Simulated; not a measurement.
# K4Na2F12Mo2, r2SCAN: a self-consistent calculation at fixed positions

Program: an electronic-structure code (development build), plane waves with its own PAW datasets. The cell is strained, with displaced atoms. It was generated, and needn't be a real material.

## Input

Lengths are in Å, energies in eV and positions fractional. Keys for the starting density, mixing and convergence are left out.

```yaml
crystal:
  lattice:
    - [-4.202145, 8.296037, 4.108084]
    - [4.201949, -0.029477, 4.166842]
    - [4.309335, 4.270044, -0.136862]
  atoms:
    - { symbol: K, position: [0.122745, 0.370006, 0.245831], spin: 0.0 }
    - { symbol: K, position: [0.637853, 0.914669, 0.214656], spin: 0.0 }
    - { symbol: K, position: [0.381087, 0.139034, 0.717945], spin: 0.0 }
    - { symbol: K, position: [0.866502, 0.640158, 0.750502], spin: 0.0 }
    - { symbol: Na, position: [0.240342, 0.74693, 0.511928], spin: 0.0 }
    - { symbol: Na, position: [0.761361, 0.268512, 0.481748], spin: 0.0 }
    - { symbol: F, position: [0.383888, 0.617538, 0.264565], spin: 0.0 }
    - { symbol: F, position: [0.878039, 0.094042, 0.248263], spin: 0.0 }
    - { symbol: F, position: [0.145306, 0.873939, 0.254172], spin: 0.0 }
    - { symbol: F, position: [0.628749, 0.368511, 0.228878], spin: 0.0 }
    - { symbol: F, position: [0.108026, 0.897495, 0.751431], spin: 0.0 }
    - { symbol: F, position: [0.627123, 0.364827, 0.771871], spin: 0.0 }
    - { symbol: F, position: [0.411171, 0.621942, 0.711319], spin: 0.0 }
    - { symbol: F, position: [0.890869, 0.167149, 0.722937], spin: 0.0 }
    - { symbol: F, position: [0.110307, 0.354142, 0.777552], spin: 0.0 }
    - { symbol: F, position: [0.633036, 0.849191, 0.767929], spin: 0.0 }
    - { symbol: F, position: [0.367395, 0.156393, 0.253608], spin: 0.0 }
    - { symbol: F, position: [0.865129, 0.646912, 0.201861], spin: 0.0 }
    - { symbol: Mo, position: [0.00507, 0.987606, 1.3e-05], spin: 2.0 }
    - { symbol: Mo, position: [0.501215, 0.500038, 0.999667], spin: -2.0 }
kpoints:
  mp_grid: { grid: [2, 4, 4], shift: [0.0, 0.0, 0.0] }
magnetization:
  spin_polarized: true
scf:
  occupations: { method: fermi_dirac }
hamiltonian:
  pseudopotentials: { kind: paw }
  xc: r2scan
basis:
  ecutwfc: 500
```

## Result

- Free energy: -28821.9031 eV per cell, -1441.0952 eV per atom (its zero depends on the PAW datasets)
- Energy extrapolated to zero smearing: -28821.9031 eV per cell
- Valence electrons: 166
- k-points at the start of the run: 20
- Spin: collinear
- Total spin moment of the cell: about 0.0 μB

Electrons near each atom are the smooth valence density's integral over a sphere (radii in Å: K 1.40, Na 1.40, F 0.96, Mo 1.40). The spheres may overlap, only waves up to 11 Å⁻¹ are summed, and the values aren't ionic charges. The spin moments are the program's own, from other spheres that don't overlap.

| Atom | Electrons | Spin moment, μB |
|---|---|---|
| K 1 | 7.80 | 0.00 |
| K 2 | 7.82 | 0.00 |
| K 3 | 7.80 | 0.00 |
| K 4 | 7.82 | 0.00 |
| Na 5 | 8.79 | 0.00 |
| Na 6 | 8.67 | 0.00 |
| F 7 | 6.73 | -0.04 |
| F 8 | 6.76 | 0.05 |
| F 9 | 6.74 | 0.02 |
| F 10 | 6.76 | -0.04 |
| F 11 | 6.81 | 0.08 |
| F 12 | 6.75 | -0.03 |
| F 13 | 6.76 | -0.05 |
| F 14 | 6.74 | 0.02 |
| F 15 | 6.77 | 0.05 |
| F 16 | 6.76 | -0.05 |
| F 17 | 6.76 | -0.05 |
| F 18 | 6.77 | 0.05 |
| Mo 19 | 12.86 | 1.47 |
| Mo 20 | 12.77 | -1.64 |

Long-wave Fourier components of the smooth valence density, as the integral over the cell of the density times exp(-iG·r), in electrons:

| h k l | d, Å | Re | Im |
|---|---|---|---|
| 1 0 0 | 9.639 | 1.04 | 2.62 |
| 1 0 1 | 5.188 | -0.66 | 5.87 |
| 0 1 1 | 5.103 | -1.41 | -0.44 |
| 0 1 0 | 5.098 | -0.10 | -2.23 |
| 0 0 1 | 5.032 | 8.47 | -0.45 |
| 1 -1 0 | 4.866 | 12.9 | -1.89 |
| 2 0 0 | 4.819 | 8.14 | -1.00 |
| 1 1 1 | 4.819 | 8.53 | 0.72 |
| 1 -1 -1 | 4.254 | 33.6 | -4.43 |
| 1 1 0 | 4.217 | 34.2 | -1.31 |
| 2 0 1 | 4.213 | 33.7 | 0.52 |
| 1 0 -1 | 3.973 | 1.74 | 4.09 |
| 2 -1 0 | 3.848 | -2.04 | -1.71 |
| 2 1 1 | 3.800 | -3.92 | 2.96 |

This state isn't known to be the ground state.
